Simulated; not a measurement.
# Ni4Sb4Se4, r2SCAN: a self-consistent calculation at fixed positions

Program: an electronic-structure code (development build), plane waves with its own PAW datasets. The cell is a known structure type with other elements put in, at an estimated volume. It was generated, and needn't be a real material.

## Input

Lengths are in Å, energies in eV and positions fractional. Keys for the starting density, mixing and convergence are left out.

```yaml
crystal:
  lattice:
    - [6.149644, 0.0, 0.0]
    - [0.0, 6.149644, 0.0]
    - [0.0, 0.0, 6.149644]
  atoms:
    - { symbol: Ni, position: [0.9933, 0.2612, 0.0022] }
    - { symbol: Ni, position: [0.0067, 0.7388, 0.5022] }
    - { symbol: Ni, position: [0.5067, 0.2612, 0.5022] }
    - { symbol: Ni, position: [0.4933, 0.7388, 0.0022] }
    - { symbol: Sb, position: [0.3776, 0.6276, 0.3776] }
    - { symbol: Sb, position: [0.6224, 0.3724, 0.8776] }
    - { symbol: Sb, position: [0.1224, 0.6276, 0.8776] }
    - { symbol: Sb, position: [0.8776, 0.3724, 0.3776] }
    - { symbol: Se, position: [0.6224, 0.8724, 0.6224] }
    - { symbol: Se, position: [0.3776, 0.1276, 0.1224] }
    - { symbol: Se, position: [0.8776, 0.8724, 0.1224] }
    - { symbol: Se, position: [0.1224, 0.1276, 0.6224] }
kpoints:
  mp_grid: { grid: [3, 3, 3], shift: [0.0, 0.0, 0.0] }
magnetization:
  spin_polarized: false
scf:
  occupations: { method: methfessel_paxton, width: 0.0267 }
  lower_state_search: "off"
hamiltonian:
  pseudopotentials: { kind: paw }
  xc: r2scan
basis:
  ecutwfc: 500
```

## Result

- Free energy: -71293.1784 eV per cell, -5941.0982 eV per atom (its zero depends on the PAW datasets)
- Energy extrapolated to zero smearing: -71293.1780 eV per cell
- Valence electrons: 196
- k-points at the start of the run: 8
- Spin: not polarised

Electrons near each atom are the smooth valence density's integral over a sphere (radii in Å: Ni 1.38, Sb 1.40, Se 1.40). The spheres may overlap, only waves up to 11 Å⁻¹ are summed, and the values aren't ionic charges.

| Atom | Electrons |
|---|---|
| Ni 1 | 17.75 |
| Ni 2 | 17.75 |
| Ni 3 | 17.75 |
| Ni 4 | 17.75 |
| Sb 5 | 13.18 |
| Sb 6 | 13.18 |
| Sb 7 | 13.18 |
| Sb 8 | 13.18 |
| Se 9 | 15.01 |
| Se 10 | 15.01 |
| Se 11 | 15.01 |
| Se 12 | 15.01 |

Long-wave Fourier components of the smooth valence density, as the integral over the cell of the density times exp(-iG·r), in electrons:

| h k l | d, Å | Re | Im |
|---|---|---|---|
| 0 1 0 | 6.150 | -0.50 | 0.00 |
| 1 1 0 | 4.348 | -0.95 | 0.00 |
| 1 -1 0 | 4.348 | 0.95 | 0.00 |
| 1 1 1 | 3.550 | 1.99 | -25.8 |
| 1 1 -1 | 3.550 | -1.99 | -25.8 |
| 1 -1 1 | 3.550 | -1.99 | 25.8 |
| 1 -1 -1 | 3.550 | 1.99 | 25.8 |
| 0 0 2 | 3.075 | 57.8 | -9.72 |
| 0 2 0 | 3.075 | -57.2 | 0.00 |
| 2 0 0 | 3.075 | 57.6 | 0.00 |
| 0 1 2 | 2.750 | -3.72 | -51.2 |
| 0 1 -2 | 2.750 | -3.72 | 51.2 |
| 1 2 0 | 2.750 | -51.7 | 0.00 |
| 1 -2 0 | 2.750 | 51.7 | 0.00 |

This state isn't known to be the ground state. Spin polarisation was switched off, and a magnetic state may lie much lower.
